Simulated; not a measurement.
# La6MoAs2, PBE: a self-consistent calculation at fixed positions

Program: an electronic-structure code (development build), plane waves with its own PAW datasets. The cell is a known structure type with other elements put in, then strained and with its atoms displaced. It was generated, and needn't be a real material.

## Input

Lengths are in Å, energies in eV and positions fractional. Keys for the starting density, mixing and convergence are left out.

```yaml
crystal:
  lattice:
    - [4.112318, 7.123709, -0.000955]
    - [-4.093709, 7.112965, 0.005786]
    - [-0.003622, 0.001498, 4.411936]
  atoms:
    - { symbol: La, position: [0.292284, 0.743036, 0.025106] }
    - { symbol: La, position: [0.75457, 0.011329, 0.973002] }
    - { symbol: La, position: [0.999681, 0.234701, 0.052417] }
    - { symbol: Mo, position: [0.028431, 0.95165, 0.480927] }
    - { symbol: La, position: [0.592769, 0.396879, 0.501835] }
    - { symbol: La, position: [0.353505, 0.029989, 0.564315] }
    - { symbol: La, position: [0.024476, 0.580766, 0.531866] }
    - { symbol: As, position: [0.34571, 0.338712, 0.066043] }
    - { symbol: As, position: [0.626443, 0.68949, 0.97237] }
kpoints:
  mp_grid: { grid: [3, 3, 4], shift: [0.0, 0.0, 0.5] }
magnetization:
  spin_polarized: false
scf:
  occupations: { method: gaussian, width: 0.1185 }
  lower_state_search: "off"
hamiltonian:
  pseudopotentials: { kind: paw }
  xc: pbe
basis:
  ecutwfc: 420
```

## Result

- Free energy: -52172.0905 eV per cell, -5796.8989 eV per atom (its zero depends on the PAW datasets)
- Energy extrapolated to zero smearing: -52172.0486 eV per cell
- Valence electrons: 110
- k-points at the start of the run: 18
- Spin: not polarised

Electrons near each atom are the smooth valence density's integral over a sphere (radii in Å: La 1.40, Mo 1.40, As 1.40). The spheres may overlap, only waves up to 11 Å⁻¹ are summed, and the values aren't ionic charges.

| Atom | Electrons |
|---|---|
| La 1 | 8.56 |
| La 2 | 8.37 |
| La 3 | 8.41 |
| Mo 4 | 12.78 |
| La 5 | 8.27 |
| La 6 | 8.33 |
| La 7 | 8.24 |
| As 8 | 14.12 |
| As 9 | 14.16 |

Long-wave Fourier components of the smooth valence density, as its integral over the cell times exp(-iG·r), in electrons:

| h k l | d, Å | Re | Im |
|---|---|---|---|
| 1 1 0 | 7.118 | 7.19 | -0.34 |
| 1 0 0 | 7.118 | -2.35 | -7.06 |
| 0 1 0 | 7.101 | 2.82 | 1.55 |
| 0 0 1 | 4.412 | 13.2 | -2.21 |
| 2 1 0 | 4.113 | 14.7 | 4.29 |
| 1 2 0 | 4.103 | 21.7 | 0.18 |
| 1 -1 0 | 4.103 | 20.0 | 0.23 |
| 1 0 -1 | 3.752 | -11.6 | 4.81 |
| 1 1 1 | 3.751 | -5.00 | -6.68 |
| 0 1 1 | 3.751 | -15.3 | 2.88 |
| 1 1 -1 | 3.749 | -13.3 | 0.27 |
| 1 0 1 | 3.748 | -22.3 | 1.39 |
| 0 1 -1 | 3.745 | -2.55 | -2.24 |
| 2 2 0 | 3.559 | -4.88 | 0.86 |

This state isn't known to be the ground state.
